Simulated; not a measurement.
# Zr2Nd2S4, PBE: a self-consistent calculation at fixed positions

Program: an electronic-structure code (development build), plane waves with its own PAW datasets. The cell is a known structure type with other elements put in, at an estimated volume. It was generated, and needn't be a real material.

## Input

Lengths are in Å, energies in eV and positions fractional. Keys for the starting density, mixing and convergence are left out.

```yaml
crystal:
  lattice:
    - [1.88691584, 3.26824021, 0.0]
    - [-3.77383365, 4.35765394, 6.79369967]
    - [1.88691584, 1.08941373, 6.79369967]
  atoms:
    - { symbol: Zr, position: [0.0, 0.0, 0.0] }
    - { symbol: Zr, position: [0.5, 0.5, 0.5] }
    - { symbol: Nd, position: [0.25, 0.25, 0.25], spin: 3.0 }
    - { symbol: Nd, position: [0.75, 0.75, 0.75], spin: 3.0 }
    - { symbol: S, position: [0.148055, 0.617315, 0.086575] }
    - { symbol: S, position: [0.648055, 0.117315, 0.586575] }
    - { symbol: S, position: [0.351945, 0.882685, 0.413425] }
    - { symbol: S, position: [0.851945, 0.382685, 0.913425] }
kpoints:
  mp_grid: { grid: [5, 3, 4], shift: [0.5, 0.5, 0.0] }
magnetization:
  spin_polarized: true
scf:
  occupations: { method: fermi_dirac }
hamiltonian:
  pseudopotentials: { kind: paw }
  xc: pbe
total_charge: 1
basis:
  ecutwfc: 420
```

## Result

- Free energy: -26661.0952 eV per cell, -3332.6369 eV per atom (its zero depends on the PAW datasets)
- Energy extrapolated to zero smearing: -26660.9193 eV per cell
- Valence electrons: 75
- k-points at the start of the run: 31
- Spin: collinear
- Total spin moment of the cell: about 6.5 μB

Electrons near each atom are the smooth valence density's integral over a sphere (radii in Å: Zr 1.40, Nd 1.40, S 1.32). The spheres may overlap, only waves up to 11 Å⁻¹ are summed, and the values aren't ionic charges. The spin moments are the program's own, from other spheres that don't overlap.

| Atom | Electrons | Spin moment, μB |
|---|---|---|
| Zr 1 | 9.64 | 0.02 |
| Zr 2 | 9.64 | 0.02 |
| Nd 3 | 11.88 | 3.00 |
| Nd 4 | 11.88 | 3.00 |
| S 5 | 5.50 | -0.03 |
| S 6 | 5.50 | -0.03 |
| S 7 | 5.50 | -0.03 |
| S 8 | 5.50 | -0.03 |

Long-wave Fourier components of the smooth valence density, as its integral over the cell times exp(-iG·r), in electrons:

| h k l | d, Å | Re | Im |
|---|---|---|---|
| 0 1 1 | 6.794 | -9.21 | 0.00 |
| 0 2 2 | 3.397 | 18.0 | 0.00 |
| 1 0 1 | 3.227 | -0.70 | 0.00 |
| 1 1 0 | 3.227 | -0.70 | 0.00 |
| 0 2 0 | 3.227 | -0.71 | 0.00 |
| 1 -1 0 | 3.112 | 14.9 | 0.00 |
| 1 2 1 | 3.112 | 14.9 | 0.00 |
| 0 1 -1 | 3.112 | 14.9 | 0.00 |
| 1 0 -1 | 2.751 | 30.4 | 0.00 |
| 1 1 2 | 2.751 | 30.4 | 0.00 |
| 0 3 1 | 2.751 | 30.4 | 0.00 |
| 1 3 2 | 2.550 | 2.68 | 0.00 |
| 1 -2 -1 | 2.550 | 2.68 | 0.00 |
| 0 0 2 | 2.550 | 2.67 | 0.00 |

This state isn't known to be the ground state. An open f shell has many self-consistent states, and a run often ends in a higher one.
